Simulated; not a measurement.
# K2NaAlF6, a composed functional: a self-consistent calculation at fixed positions

Program: an electronic-structure code (development build), plane waves with its own PAW datasets. The cell is a known structure type with other elements put in, at an estimated volume, with no exact symmetry. It was generated, and needn't be a real material.

## Input

Lengths are in Å, energies in eV and positions fractional. Keys for the starting density, mixing and convergence are left out.

```yaml
crystal:
  lattice:
    - [0.00850685, 4.06066355, 4.05509877]
    - [4.04724076, 0.00943651, 4.05417012]
    - [4.04443961, 4.05693376, 0.01223664]
  atoms:
    - { symbol: K, position: [0.217004, 0.259584, 0.312554] }
    - { symbol: K, position: [0.780178, 0.72504, 0.730172] }
    - { symbol: Na, position: [0.529592, 0.524472, 0.442197] }
    - { symbol: Al, position: [0.011942, 0.995898, 0.014181] }
    - { symbol: F, position: [0.802936, 0.235754, 0.220573] }
    - { symbol: F, position: [0.208876, 0.812532, 0.24052] }
    - { symbol: F, position: [0.222076, 0.755083, 0.813992] }
    - { symbol: F, position: [0.771697, 0.234059, 0.772682] }
    - { symbol: F, position: [0.23314, 0.213962, 0.78048] }
    - { symbol: F, position: [0.740928, 0.77266, 0.281958] }
kpoints:
  mp_grid: { grid: [4, 4, 4], shift: [0.0, 0.5, 0.5] }
magnetization:
  spin_polarized: false
scf:
  occupations: { method: fermi_dirac }
  lower_state_search: "off"
hamiltonian:
  pseudopotentials: { kind: paw }
  xc: { exchange: rpbe, correlation: lda }
basis:
  ecutwfc: 420
```

## Result

- Free energy: -10112.4809 eV per cell, -1011.2481 eV per atom (its zero depends on the PAW datasets)
- Energy extrapolated to zero smearing: -10112.4809 eV per cell
- Valence electrons: 72
- k-points at the start of the run: 32
- Spin: not polarised

Electrons near each atom are the smooth valence density's integral over a sphere (radii in Å: K 1.40, Na 1.40, Al 1.40, F 0.96). The spheres may overlap, only waves up to 11 Å⁻¹ are summed, and the values aren't ionic charges.

| Atom | Electrons |
|---|---|
| K 1 | 7.87 |
| K 2 | 7.87 |
| Na 3 | 8.81 |
| Al 4 | 4.47 |
| F 5 | 6.83 |
| F 6 | 6.85 |
| F 7 | 6.80 |
| F 8 | 6.77 |
| F 9 | 6.82 |
| F 10 | 6.80 |

Long-wave Fourier components of the smooth valence density, as the integral over the cell of the density times exp(-iG·r), in electrons:

| h k l | d, Å | Re | Im |
|---|---|---|---|
| 1 1 1 | 4.686 | 0.52 | -0.98 |
| 1 0 0 | 4.673 | 2.47 | 1.30 |
| 0 1 0 | 4.671 | -1.51 | 0.75 |
| 0 0 1 | 4.667 | -4.39 | -2.77 |
| 1 0 1 | 4.054 | 8.50 | -1.30 |
| 1 1 0 | 4.048 | 7.94 | -6.43 |
| 0 1 1 | 4.042 | 9.10 | -0.79 |
| 2 1 1 | 2.869 | 5.86 | -3.77 |
| 1 2 1 | 2.864 | 5.77 | -2.36 |
| 1 1 2 | 2.864 | 4.99 | 2.17 |
| 1 -1 0 | 2.860 | 6.97 | -1.13 |
| 0 1 -1 | 2.860 | 5.35 | -1.49 |
| 1 0 -1 | 2.856 | 5.56 | -4.37 |
| 2 1 2 | 2.447 | -7.43 | -1.44 |

This state isn't known to be the ground state.
